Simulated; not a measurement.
# TbBe, PBE: a self-consistent calculation at fixed positions

Program: an electronic-structure code (development build), plane waves with its own PAW datasets. The cell is a known structure type with other elements put in, then strained and with its atoms displaced. It was generated, and needn't be a real material.

## Input

Lengths are in Å, energies in eV and positions fractional. Keys for the starting density, mixing and convergence are left out.

```yaml
crystal:
  lattice:
    - [-0.010276, 2.649216, 2.63388]
    - [2.591634, -0.014557, 2.638161]
    - [2.57933, 2.641193, -0.002253]
  atoms:
    - { symbol: Tb, position: [0.01609, 0.0069, 0.988588] }
    - { symbol: Be, position: [0.506089, 0.535269, 0.468094] }
kpoints:
  mp_grid: { grid: [6, 6, 6], shift: [0.5, 0.5, 0.5] }
magnetization:
  spin_polarized: false
scf:
  occupations: { method: fermi_dirac }
  lower_state_search: "off"
hamiltonian:
  pseudopotentials: { kind: paw }
  xc: pbe
basis:
  ecutwfc: 420
```

## Result

- Free energy: -10029.7497 eV per cell, -5014.8748 eV per atom (its zero depends on the PAW datasets)
- Energy extrapolated to zero smearing: -10029.3681 eV per cell
- Valence electrons: 21
- k-points at the start of the run: 108
- Spin: not polarised

Electrons near each atom are the smooth valence density's integral over a sphere (radii in Å: Tb 1.40, Be 1.31). The spheres may overlap, only waves up to 11 Å⁻¹ are summed, and the values aren't ionic charges.

| Atom | Electrons |
|---|---|
| Tb 1 | 17.06 |
| Be 2 | 1.95 |

Long-wave Fourier components of the smooth valence density, as its integral over the cell times exp(-iG·r), in electrons:

| h k l | d, Å | Re | Im |
|---|---|---|---|
| 0 1 0 | 3.045 | 11.2 | -0.36 |
| 1 0 0 | 3.038 | 11.1 | -1.17 |
| 0 0 1 | 3.026 | 11.1 | 0.71 |
| 1 1 1 | 3.022 | 11.1 | -0.81 |
| 1 0 1 | 2.652 | 10.8 | -0.23 |
| 1 1 0 | 2.637 | 10.6 | -1.60 |
| 0 1 1 | 2.591 | 10.6 | 0.28 |
| 0 1 -1 | 1.872 | 6.96 | -0.79 |
| 2 1 1 | 1.868 | 6.87 | -1.21 |
| 1 -1 0 | 1.861 | 6.93 | -0.41 |
| 1 2 1 | 1.849 | 6.82 | -0.79 |
| 1 0 -1 | 1.847 | 6.75 | -1.17 |
| 1 1 2 | 1.845 | 6.85 | -0.02 |
| 1 -1 1 | 1.600 | 5.41 | 0.10 |

This state isn't known to be the ground state.
